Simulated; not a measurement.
# Zn2Sn4Si8, a composed functional: a self-consistent calculation at fixed positions

Program: an electronic-structure code (development build), plane waves with its own PAW datasets. The cell is a known structure type with other elements put in, at an estimated volume. It was generated, and needn't be a real material.

## Input

Lengths are in Å, energies in eV and positions fractional. Keys for the starting density, mixing and convergence are left out.

```yaml
crystal:
  lattice:
    - [0.0, 5.129099, 5.129099]
    - [5.129099, 0.0, 5.129099]
    - [5.129099, 5.129099, 0.0]
  atoms:
    - { symbol: Zn, position: [0.125, 0.125, 0.125] }
    - { symbol: Zn, position: [0.875, 0.875, 0.875] }
    - { symbol: Sn, position: [0.5, 0.5, 0.5] }
    - { symbol: Sn, position: [0.0, 0.5, 0.5] }
    - { symbol: Sn, position: [0.5, 0.5, 0.0] }
    - { symbol: Sn, position: [0.5, 0.0, 0.5] }
    - { symbol: Si, position: [0.2642, 0.2642, 0.2642] }
    - { symbol: Si, position: [0.2926, 0.7358, 0.7358] }
    - { symbol: Si, position: [0.2642, 0.2642, 0.7074] }
    - { symbol: Si, position: [0.7358, 0.2926, 0.7358] }
    - { symbol: Si, position: [0.7074, 0.2642, 0.2642] }
    - { symbol: Si, position: [0.7358, 0.7358, 0.7358] }
    - { symbol: Si, position: [0.2642, 0.7074, 0.2642] }
    - { symbol: Si, position: [0.7358, 0.7358, 0.2926] }
kpoints:
  mp_grid: { grid: [3, 3, 3], shift: [0.0, 0.0, 0.0] }
magnetization:
  spin_polarized: false
scf:
  occupations: { method: fermi_dirac }
  lower_state_search: "off"
hamiltonian:
  pseudopotentials: { kind: paw }
  xc: { exchange: r2scan, correlation: pbe }
basis:
  ecutwfc: 500
```

## Result

- Free energy: -35899.3073 eV per cell, -2564.2362 eV per atom (its zero depends on the PAW datasets)
- Energy extrapolated to zero smearing: -35899.1976 eV per cell
- Valence electrons: 112
- k-points at the start of the run: 4
- Spin: not polarised

Electrons near each atom are the smooth valence density's integral over a sphere (radii in Å: Zn 1.40, Sn 1.40, Si 1.40). The spheres may overlap, only waves up to 11 Å⁻¹ are summed, and the values aren't ionic charges.

| Atom | Electrons |
|---|---|
| Zn 1 | 11.37 |
| Zn 2 | 11.37 |
| Sn 3 | 13.05 |
| Sn 4 | 13.05 |
| Sn 5 | 13.05 |
| Sn 6 | 13.05 |
| Si 7 | 3.59 |
| Si 8 | 3.59 |
| Si 9 | 3.59 |
| Si 10 | 3.59 |
| Si 11 | 3.59 |
| Si 12 | 3.59 |
| Si 13 | 3.59 |
| Si 14 | 3.59 |

Long-wave Fourier components of the smooth valence density, as its integral over the cell times exp(-iG·r), in electrons:

| h k l | d, Å | Re | Im |
|---|---|---|---|
| 0 0 1 | 5.923 | -11.5 | 0.00 |
| 0 1 0 | 5.923 | -11.5 | 0.00 |
| 1 0 0 | 5.923 | -11.5 | 0.00 |
| 1 1 1 | 5.923 | 11.5 | 0.00 |
| 0 1 -1 | 3.627 | 19.0 | 0.00 |
| 1 0 -1 | 3.627 | 19.0 | 0.00 |
| 1 1 2 | 3.627 | -19.0 | 0.00 |
| 1 -1 0 | 3.627 | 19.0 | 0.00 |
| 1 2 1 | 3.627 | -19.0 | 0.00 |
| 2 1 1 | 3.627 | -19.0 | 0.00 |
| 0 1 2 | 3.093 | -28.5 | 0.00 |
| 0 2 1 | 3.093 | -28.5 | 0.00 |
| 1 0 2 | 3.093 | -28.5 | 0.00 |
| 1 1 -1 | 3.093 | 28.5 | 0.00 |

This state isn't known to be the ground state.
